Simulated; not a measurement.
# P2, PBE: a self-consistent calculation at fixed positions

Program: an electronic-structure code (development build), plane waves with its own PAW datasets. The system is an isolated atom, molecule or cluster in a periodic box.

## Input

Lengths are in Å, energies in eV and positions fractional. Keys for the starting density, mixing and convergence are left out.

```yaml
crystal:
  lattice:
    - [8.551964, 0.0, 0.0]
    - [0.0, 7.608963, 0.0]
    - [0.0, 0.0, 6.373507]
  atoms:
    - { symbol: P, position: [0.025001, 0.688958, 0.84393] }
    - { symbol: P, position: [0.045701, 0.465316, 0.005562] }
kpoints:
  mp_grid: { grid: [1, 1, 1], shift: [0.0, 0.0, 0.0] }
magnetization:
  spin_polarized: false
scf:
  occupations: { method: fermi_dirac }
  lower_state_search: "off"
hamiltonian:
  pseudopotentials: { kind: paw }
  xc: pbe
basis:
  ecutwfc: 420
```

## Result

- Free energy: -1509.4845 eV per cell, -754.7422 eV per atom (its zero depends on the PAW datasets)
- Energy extrapolated to zero smearing: -1509.4845 eV per cell
- Valence electrons: 10
- k-points at the start of the run: 1
- Spin: not polarised

Electrons near each atom are the smooth valence density's integral over a sphere (radii in Å: P 1.39). The spheres may overlap, only waves up to 11 Å⁻¹ are summed, and the values aren't ionic charges.

| Atom | Electrons |
|---|---|
| P 1 | 4.33 |
| P 2 | 4.33 |

Long-wave Fourier components of the smooth valence density, as its integral over the cell times exp(-iG·r), in electrons:

| h k l | d, Å | Re | Im |
|---|---|---|---|
| 1 0 0 | 8.552 | 8.51 | -1.92 |
| 0 1 0 | 7.609 | -5.74 | 3.02 |
| 0 0 1 | 6.373 | 6.15 | 3.14 |
| 1 1 0 | 5.685 | -4.54 | 3.87 |
| 1 -1 0 | 5.685 | -5.18 | -1.39 |
| 1 0 1 | 5.110 | 5.65 | 1.45 |
| 1 0 -1 | 5.110 | 4.80 | -4.00 |
| 0 1 1 | 4.886 | -6.55 | 0.08 |
| 0 1 -1 | 4.886 | -1.46 | 2.07 |
| 2 0 0 | 4.276 | 5.29 | -2.52 |
| 1 1 1 | 4.242 | -5.66 | 1.35 |
| 1 1 -1 | 4.242 | -0.97 | 2.34 |
| 1 -1 1 | 4.242 | -1.39 | -1.26 |
| 1 -1 -1 | 4.242 | -5.54 | 1.18 |

This state isn't known to be the ground state.
